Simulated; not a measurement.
# Rb4S6, a composed functional: a self-consistent calculation at fixed positions

Program: an electronic-structure code (development build), plane waves with its own PAW datasets. The cell is a known structure type with other elements put in, at an estimated volume. It was generated, and needn't be a real material.

## Input

Lengths are in Å, energies in eV and positions fractional. Keys for the starting density, mixing and convergence are left out.

```yaml
crystal:
  lattice:
    - [3.827805, 5.290518, 0.0]
    - [3.827805, -5.290518, 0.0]
    - [0.0, 0.0, -7.773524]
  atoms:
    - { symbol: Rb, position: [0.0982, 0.9018, 0.0481] }
    - { symbol: Rb, position: [0.9018, 0.0982, 0.5481] }
    - { symbol: S, position: [0.7883, 0.2117, 0.0] }
    - { symbol: S, position: [0.2117, 0.7883, 0.5] }
    - { symbol: S, position: [0.0736, 0.4014, 0.1727] }
    - { symbol: S, position: [0.9264, 0.5986, 0.6727] }
    - { symbol: S, position: [0.5986, 0.9264, 0.1727] }
    - { symbol: S, position: [0.4014, 0.0736, 0.6727] }
    - { symbol: Rb, position: [0.5777, 0.4223, 0.3295] }
    - { symbol: Rb, position: [0.4223, 0.5777, 0.8295] }
kpoints:
  mp_grid: { grid: [3, 3, 3], shift: [0.0, 0.0, 0.5] }
magnetization:
  spin_polarized: false
scf:
  occupations: { method: fermi_dirac }
  lower_state_search: "off"
hamiltonian:
  pseudopotentials: { kind: paw }
  xc:
    exchange: { pbe: { weight: 1.0, kappa: 0.51, mu: 0.2569 } }
    correlation: pbe
basis:
  ecutwfc: 420
```

## Result

- Free energy: -18552.7127 eV per cell, -1855.2713 eV per atom (its zero depends on the PAW datasets)
- Energy extrapolated to zero smearing: -18552.7084 eV per cell
- Valence electrons: 72
- k-points at the start of the run: 8
- Spin: not polarised

Electrons near each atom are the smooth valence density's integral over a sphere (radii in Å: Rb 1.40, S 1.32). The spheres may overlap, only waves up to 11 Å⁻¹ are summed, and the values aren't ionic charges.

| Atom | Electrons |
|---|---|
| Rb 1 | 7.46 |
| Rb 2 | 7.46 |
| S 3 | 5.11 |
| S 4 | 5.11 |
| S 5 | 5.16 |
| S 6 | 5.16 |
| S 7 | 5.16 |
| S 8 | 5.16 |
| Rb 9 | 7.45 |
| Rb 10 | 7.45 |

Long-wave Fourier components of the smooth valence density, as its integral over the cell times exp(-iG·r), in electrons:

| h k l | d, Å | Re | Im |
|---|---|---|---|
| 0 1 0 | 6.202 | 2.30 | 0.00 |
| 1 0 0 | 6.202 | 2.30 | 0.00 |
| 1 -1 0 | 5.290 | -5.04 | 0.00 |
| 0 1 1 | 4.848 | -4.11 | 1.08 |
| 0 1 -1 | 4.848 | 4.11 | 1.08 |
| 1 0 1 | 4.848 | 4.11 | -1.08 |
| 1 0 -1 | 4.848 | -4.11 | -1.08 |
| 1 -1 1 | 4.374 | 0.82 | 4.53 |
| 1 -1 -1 | 4.374 | -0.82 | 4.53 |
| 0 0 2 | 3.887 | 1.89 | -9.38 |
| 1 1 0 | 3.828 | 14.0 | 0.00 |
| 0 1 2 | 3.293 | 11.7 | -11.5 |
| 0 1 -2 | 3.293 | 11.7 | 11.5 |
| 1 0 2 | 3.293 | 11.7 | -11.5 |

This state isn't known to be the ground state.
